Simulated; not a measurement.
# Ni4Ce4Sn4, a composed functional: a self-consistent calculation at fixed positions

Program: an electronic-structure code (development build), plane waves with its own PAW datasets. The cell is strained, with displaced atoms. It was generated, and needn't be a real material.

## Input

Lengths are in Å, energies in eV and positions fractional. Keys for the starting density, mixing and convergence are left out.

```yaml
crystal:
  lattice:
    - [7.416134, -0.080123, -0.049726]
    - [-0.048907, 4.573439, -0.063254]
    - [-0.049977, -0.104152, 7.531672]
  atoms:
    - { symbol: Ni, position: [0.809529, 0.282866, 0.634933] }
    - { symbol: Ni, position: [0.687611, 0.779179, 0.135566] }
    - { symbol: Ni, position: [0.308456, 0.254909, 0.915807] }
    - { symbol: Ni, position: [0.104649, 0.850655, 0.372176] }
    - { symbol: Ce, position: [0.028637, 0.304121, 0.206873] }
    - { symbol: Ce, position: [0.511578, 0.711985, 0.699882] }
    - { symbol: Ce, position: [0.505303, 0.266962, 0.326402] }
    - { symbol: Ce, position: [0.012799, 0.771367, 0.820587] }
    - { symbol: Sn, position: [0.208799, 0.162821, 0.593489] }
    - { symbol: Sn, position: [0.276485, 0.762323, 0.107762] }
    - { symbol: Sn, position: [0.683379, 0.278031, 0.900995] }
    - { symbol: Sn, position: [0.767435, 0.742571, 0.435893] }
kpoints:
  mp_grid: { grid: [3, 4, 3], shift: [0.5, 0.0, 0.5] }
magnetization:
  spin_polarized: false
scf:
  occupations: { method: fermi_dirac }
  lower_state_search: standard
hamiltonian:
  pseudopotentials: { kind: paw }
  xc: { exchange: r2scan, correlation: pbe }
basis:
  ecutwfc: 500
```

## Result

- Free energy: -73889.8859 eV per cell, -6157.4905 eV per atom (its zero depends on the PAW datasets)
- Energy extrapolated to zero smearing: -73889.6055 eV per cell
- Valence electrons: 176
- k-points at the start of the run: 19
- Spin: not polarised

Electrons near each atom are the smooth valence density's integral over a sphere (radii in Å: Ni 1.38, Ce 1.40, Sn 1.40). The spheres may overlap, only waves up to 11 Å⁻¹ are summed, and the values aren't ionic charges.

| Atom | Electrons |
|---|---|
| Ni 1 | 17.80 |
| Ni 2 | 17.56 |
| Ni 3 | 17.60 |
| Ni 4 | 18.04 |
| Ce 5 | 9.45 |
| Ce 6 | 9.44 |
| Ce 7 | 9.37 |
| Ce 8 | 9.37 |
| Sn 9 | 12.65 |
| Sn 10 | 12.61 |
| Sn 11 | 12.58 |
| Sn 12 | 12.70 |

Long-wave Fourier components of the smooth valence density, as the integral over the cell of the density times exp(-iG·r), in electrons:

| h k l | d, Å | Re | Im |
|---|---|---|---|
| 0 0 1 | 7.529 | 0.07 | -2.18 |
| 1 0 0 | 7.414 | 4.33 | 3.21 |
| 1 0 -1 | 5.320 | -15.3 | -4.55 |
| 1 0 1 | 5.247 | -21.9 | -13.4 |
| 0 1 0 | 4.571 | 8.45 | -1.10 |
| 0 1 -1 | 3.957 | -42.9 | 5.46 |
| 1 -1 0 | 3.930 | 14.9 | -19.0 |
| 0 1 1 | 3.860 | 29.1 | -9.61 |
| 1 1 0 | 3.854 | 1.01 | -7.21 |
| 0 0 2 | 3.764 | 0.58 | -0.93 |
| 2 0 0 | 3.707 | -38.3 | -16.2 |
| 1 -1 1 | 3.508 | 0.51 | 1.89 |
| 1 1 -1 | 3.474 | -17.2 | 3.95 |
| 1 -1 -1 | 3.460 | -1.17 | 17.2 |

This state isn't known to be the ground state. Spin polarisation was switched off, and a magnetic state may lie much lower.
